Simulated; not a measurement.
# Ir4Nd2, r2SCAN: a self-consistent calculation at fixed positions

Program: an electronic-structure code (development build), plane waves with its own PAW datasets. The cell matches entry 1538594 of the Crystallography Open Database, at 0.980 times its volume per atom.

## Input

Lengths are in Å, energies in eV and positions fractional. Keys for the starting density, mixing and convergence are left out.

```yaml
crystal:
  lattice:
    - [0.0, 3.77683701, 3.77683701]
    - [3.77683701, 0.0, 3.77683701]
    - [3.77683701, 3.77683701, 0.0]
  atoms:
    - { symbol: Ir, position: [0.625, 0.625, 0.625] }
    - { symbol: Ir, position: [0.125, 0.625, 0.625] }
    - { symbol: Ir, position: [0.625, 0.625, 0.125] }
    - { symbol: Ir, position: [0.625, 0.125, 0.625] }
    - { symbol: Nd, position: [0.0, 0.0, 0.0] }
    - { symbol: Nd, position: [0.25, 0.25, 0.25] }
kpoints:
  mp_grid: { grid: [4, 4, 4], shift: [0.0, 0.0, 0.0] }
magnetization:
  spin_polarized: false
scf:
  occupations: { method: fermi_dirac }
  lower_state_search: standard
hamiltonian:
  pseudopotentials: { kind: paw }
  xc: r2scan
basis:
  ecutwfc: 500
```

## Result

- Free energy: -62484.8859 eV per cell, -10414.1476 eV per atom (its zero depends on the PAW datasets)
- Energy extrapolated to zero smearing: -62484.5588 eV per cell
- Valence electrons: 96
- k-points at the start of the run: 36 (the crystal's symmetry wasn't imposed)
- Spin: not polarised

Electrons near each atom are the smooth valence density's integral over a sphere (radii in Å: Ir 1.40, Nd 1.40). The spheres may overlap, only waves up to 11 Å⁻¹ are summed, and the values aren't ionic charges.

| Atom | Electrons |
|---|---|
| Ir 1 | 16.20 |
| Ir 2 | 16.20 |
| Ir 3 | 16.20 |
| Ir 4 | 16.20 |
| Nd 5 | 11.66 |
| Nd 6 | 11.66 |

Long-wave Fourier components of the smooth valence density, as its integral over the cell times exp(-iG·r), in electrons:

| h k l | d, Å | Re | Im |
|---|---|---|---|
| 0 1 0 | 4.361 | -9.07 | 9.07 |
| 1 0 0 | 4.361 | -9.07 | 9.07 |
| 1 1 1 | 4.361 | -9.07 | -9.07 |
| 0 0 1 | 4.361 | -9.07 | 9.07 |
| 1 1 2 | 2.671 | 10.9 | 0.00 |
| 1 2 1 | 2.671 | 10.9 | 0.00 |
| 1 -1 0 | 2.671 | 10.9 | 0.00 |
| 2 1 1 | 2.671 | 10.9 | 0.00 |
| 0 1 -1 | 2.671 | 10.9 | 0.00 |
| 1 0 -1 | 2.671 | 10.9 | 0.00 |
| 0 1 2 | 2.277 | 14.2 | 14.2 |
| 0 2 1 | 2.277 | 14.2 | 14.2 |
| 1 0 2 | 2.277 | 14.3 | 14.3 |
| 1 2 2 | 2.277 | 14.3 | -14.3 |

This state isn't known to be the ground state.
